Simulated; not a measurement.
# H11Rb4Be4, PBE: a self-consistent calculation at fixed positions

Program: an electronic-structure code (development build), plane waves with its own PAW datasets. The cell is a crystal's, with a point defect. It was generated, and needn't be a real material.

## Input

Lengths are in Å, energies in eV and positions fractional. Keys for the starting density, mixing and convergence are left out.

```yaml
crystal:
  lattice:
    - [9.869674, 0.039491, -0.036634]
    - [0.022996, 5.776188, 0.000884]
    - [-2.37022, -0.008265, 7.229123]
  atoms:
    - { symbol: H, position: [0.457032, 0.253021, 0.641074] }
    - { symbol: H, position: [0.956205, 0.246857, 0.643089] }
    - { symbol: H, position: [0.048273, 0.754041, 0.366365] }
    - { symbol: H, position: [0.548619, 0.747214, 0.36511] }
    - { symbol: Rb, position: [0.090649, 0.754387, 0.765016] }
    - { symbol: Rb, position: [0.593833, 0.738908, 0.76645] }
    - { symbol: Rb, position: [0.410541, 0.257557, 0.230217] }
    - { symbol: Rb, position: [0.905409, 0.253706, 0.233916] }
    - { symbol: H, position: [0.355769, 0.445593, 0.824921] }
    - { symbol: H, position: [0.85117, 0.453341, 0.826691] }
    - { symbol: H, position: [0.154123, 0.950723, 0.17645] }
    - { symbol: H, position: [0.659624, 0.951541, 0.179773] }
    - { symbol: H, position: [0.654865, 0.550779, 0.169619] }
    - { symbol: H, position: [0.352704, 0.054117, 0.831931] }
    - { symbol: H, position: [0.849988, 0.05208, 0.825933] }
    - { symbol: Be, position: [0.387589, 0.254373, 0.765258] }
    - { symbol: Be, position: [0.881384, 0.25239, 0.759706] }
    - { symbol: Be, position: [0.12038, 0.750966, 0.246077] }
    - { symbol: Be, position: [0.613466, 0.751597, 0.236943] }
kpoints:
  mp_grid: { grid: [2, 3, 3], shift: [0.5, 0.5, 0.0] }
magnetization:
  spin_polarized: false
scf:
  occupations: { method: cold, width: 0.1521 }
  lower_state_search: "off"
hamiltonian:
  pseudopotentials: { kind: paw }
  xc: pbe
total_charge: -1
basis:
  ecutwfc: 420
```

## Result

- Free energy: -13612.6261 eV per cell, -716.4540 eV per atom (its zero depends on the PAW datasets)
- Energy extrapolated to zero smearing: -13612.6249 eV per cell
- Valence electrons: 56
- k-points at the start of the run: 9
- Spin: not polarised

Electrons near each atom are the smooth valence density's integral over a sphere (radii in Å: H 0.66, Rb 1.40, Be 1.31). The spheres may overlap, only waves up to 11 Å⁻¹ are summed, and the values aren't ionic charges.

| Atom | Electrons |
|---|---|
| H 1 | 0.72 |
| H 2 | 0.73 |
| H 3 | 0.72 |
| H 4 | 0.72 |
| Rb 5 | 7.45 |
| Rb 6 | 7.45 |
| Rb 7 | 7.45 |
| Rb 8 | 7.45 |
| H 9 | 0.75 |
| H 10 | 0.72 |
| H 11 | 0.71 |
| H 12 | 0.71 |
| H 13 | 0.71 |
| H 14 | 0.72 |
| H 15 | 0.72 |
| Be 16 | 2.57 |
| Be 17 | 2.51 |
| Be 18 | 2.04 |
| Be 19 | 2.43 |

Long-wave Fourier components of the smooth valence density, as its integral over the cell times exp(-iG·r), in electrons:

| h k l | d, Å | Re | Im |
|---|---|---|---|
| 1 0 0 | 9.367 | -0.67 | 1.14 |
| 0 0 1 | 7.220 | 4.35 | 0.86 |
| 1 0 -1 | 6.858 | -1.17 | -0.28 |
| 0 1 0 | 5.776 | -0.02 | -0.45 |
| 1 0 1 | 5.006 | 0.09 | 0.93 |
| 1 1 0 | 4.933 | 1.08 | -0.86 |
| 1 -1 0 | 4.900 | 1.38 | -0.89 |
| 2 0 0 | 4.683 | 11.5 | 0.84 |
| 2 0 -1 | 4.656 | -12.5 | 0.57 |
| 0 1 1 | 4.511 | -14.6 | -1.14 |
| 0 1 -1 | 4.510 | 15.0 | 0.22 |
| 1 1 -1 | 4.429 | 0.38 | -0.31 |
| 1 -1 -1 | 4.406 | 0.39 | -0.42 |
| 1 0 -2 | 3.793 | -0.22 | -1.29 |

This state isn't known to be the ground state.
